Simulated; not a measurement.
# P6Sr2, PBE: a self-consistent calculation at fixed positions

Program: an electronic-structure code (development build), plane waves with its own PAW datasets. The cell is strained, with displaced atoms. It was generated, and needn't be a real material.

## Input

Lengths are in Å, energies in eV and positions fractional. Keys for the starting density, mixing and convergence are left out.

```yaml
crystal:
  lattice:
    - [4.524521, 3.52202, 0.038494]
    - [4.55693, -3.562928, 0.115537]
    - [2.14799, 0.045113, -5.234663]
  atoms:
    - { symbol: P, position: [0.011937, 0.013257, 0.681109] }
    - { symbol: P, position: [0.98968, 0.98631, 0.312807] }
    - { symbol: Sr, position: [0.34211, 0.33576, 0.848874] }
    - { symbol: Sr, position: [0.656933, 0.660514, 0.15504] }
    - { symbol: P, position: [0.406881, 0.885001, 0.678313] }
    - { symbol: P, position: [0.114771, 0.607541, 0.321895] }
    - { symbol: P, position: [0.610504, 0.120758, 0.322728] }
    - { symbol: P, position: [0.872476, 0.400783, 0.682231] }
kpoints:
  mp_grid: { grid: [4, 4, 4], shift: [0.0, 0.5, 0.0] }
magnetization:
  spin_polarized: false
scf:
  occupations: { method: fermi_dirac }
  lower_state_search: "off"
hamiltonian:
  pseudopotentials: { kind: paw }
  xc: pbe
basis:
  ecutwfc: 420
```

## Result

- Free energy: -11627.5990 eV per cell, -1453.4499 eV per atom (its zero depends on the PAW datasets)
- Energy extrapolated to zero smearing: -11627.5928 eV per cell
- Valence electrons: 50
- k-points at the start of the run: 32
- Spin: not polarised

Electrons near each atom are the smooth valence density's integral over a sphere (radii in Å: P 1.39, Sr 1.40). The spheres may overlap, only waves up to 11 Å⁻¹ are summed, and the values aren't ionic charges.

| Atom | Electrons |
|---|---|
| P 1 | 4.88 |
| P 2 | 5.05 |
| Sr 3 | 8.09 |
| Sr 4 | 8.09 |
| P 5 | 4.69 |
| P 6 | 4.75 |
| P 7 | 4.78 |
| P 8 | 4.68 |

Long-wave Fourier components of the smooth valence density, as its integral over the cell times exp(-iG·r), in electrons:

| h k l | d, Å | Re | Im |
|---|---|---|---|
| 0 1 0 | 5.475 | -1.03 | -0.03 |
| 1 0 0 | 5.388 | -1.58 | 0.48 |
| 0 0 1 | 5.269 | -0.62 | -0.11 |
| 1 0 1 | 4.344 | 2.64 | -0.55 |
| 0 1 1 | 4.296 | 3.10 | -0.13 |
| 1 1 0 | 4.230 | -1.61 | -0.03 |
| 1 1 1 | 4.108 | -2.64 | -0.48 |
| 1 -1 0 | 3.542 | 6.13 | -0.28 |
| 0 1 -1 | 3.439 | -12.4 | -0.22 |
| 1 0 -1 | 3.372 | -11.8 | 0.02 |
| 1 -1 1 | 2.969 | 7.09 | -0.09 |
| 1 -1 -1 | 2.911 | 6.43 | 0.07 |
| 1 1 -1 | 2.833 | -2.79 | 0.27 |
| 1 2 1 | 2.750 | 4.56 | -0.04 |

This state isn't known to be the ground state.
